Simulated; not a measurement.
# Ba2I2Ni2, PBE: a self-consistent calculation at fixed positions

Program: an electronic-structure code (development build), plane waves with its own PAW datasets. The cell is a known structure type with other elements put in, then strained and with its atoms displaced. It was generated, and needn't be a real material.

## Input

Lengths are in Å, energies in eV and positions fractional. Keys for the starting density, mixing and convergence are left out.

```yaml
crystal:
  lattice:
    - [4.701875, 0.000154, -0.007948]
    - [0.000154, 4.683776, -0.014474]
    - [-0.013597, -0.024762, 8.028879]
  atoms:
    - { symbol: Ba, position: [0.245058, 0.264561, 0.172058] }
    - { symbol: Ba, position: [0.728774, 0.74314, 0.829341] }
    - { symbol: I, position: [0.236255, 0.243606, 0.66609] }
    - { symbol: I, position: [0.746669, 0.751543, 0.364786] }
    - { symbol: Ni, position: [0.732975, 0.269588, 0.00936] }
    - { symbol: Ni, position: [0.260531, 0.744503, 0.008165] }
kpoints:
  mp_grid: { grid: [4, 4, 3], shift: [0.0, 0.5, 0.0] }
magnetization:
  spin_polarized: false
scf:
  occupations: { method: fermi_dirac }
  lower_state_search: "off"
hamiltonian:
  pseudopotentials: { kind: paw }
  xc: pbe
basis:
  ecutwfc: 420
```

## Result

- Free energy: -38604.6453 eV per cell, -6434.1076 eV per atom (its zero depends on the PAW datasets)
- Energy extrapolated to zero smearing: -38604.5401 eV per cell
- Valence electrons: 90
- k-points at the start of the run: 24
- Spin: not polarised

Electrons near each atom are the smooth valence density's integral over a sphere (radii in Å: Ba 1.40, I 1.40, Ni 1.38). The spheres may overlap, only waves up to 11 Å⁻¹ are summed, and the values aren't ionic charges.

| Atom | Electrons |
|---|---|
| Ba 1 | 7.57 |
| Ba 2 | 7.54 |
| I 3 | 15.09 |
| I 4 | 15.10 |
| Ni 5 | 17.51 |
| Ni 6 | 17.52 |

Long-wave Fourier components of the smooth valence density, as its integral over the cell times exp(-iG·r), in electrons:

| h k l | d, Å | Re | Im |
|---|---|---|---|
| 0 0 1 | 8.029 | 24.2 | -0.17 |
| 1 0 0 | 4.702 | -2.51 | -0.04 |
| 0 1 0 | 4.684 | -2.67 | 0.17 |
| 1 0 -1 | 4.063 | -14.4 | -2.57 |
| 0 1 -1 | 4.056 | -14.0 | -2.54 |
| 1 0 1 | 4.051 | 7.79 | -1.53 |
| 0 1 1 | 4.035 | 7.79 | -1.11 |
| 0 0 2 | 4.014 | 16.9 | -1.79 |
| 1 1 0 | 3.318 | -1.30 | -2.65 |
| 1 -1 0 | 3.318 | 1.83 | -0.12 |
| 1 1 -1 | 3.074 | 34.5 | 2.45 |
| 1 -1 1 | 3.069 | -35.9 | 0.82 |
| 1 -1 -1 | 3.064 | -35.5 | -4.50 |
| 1 1 1 | 3.059 | 37.8 | -2.69 |

This state isn't known to be the ground state.
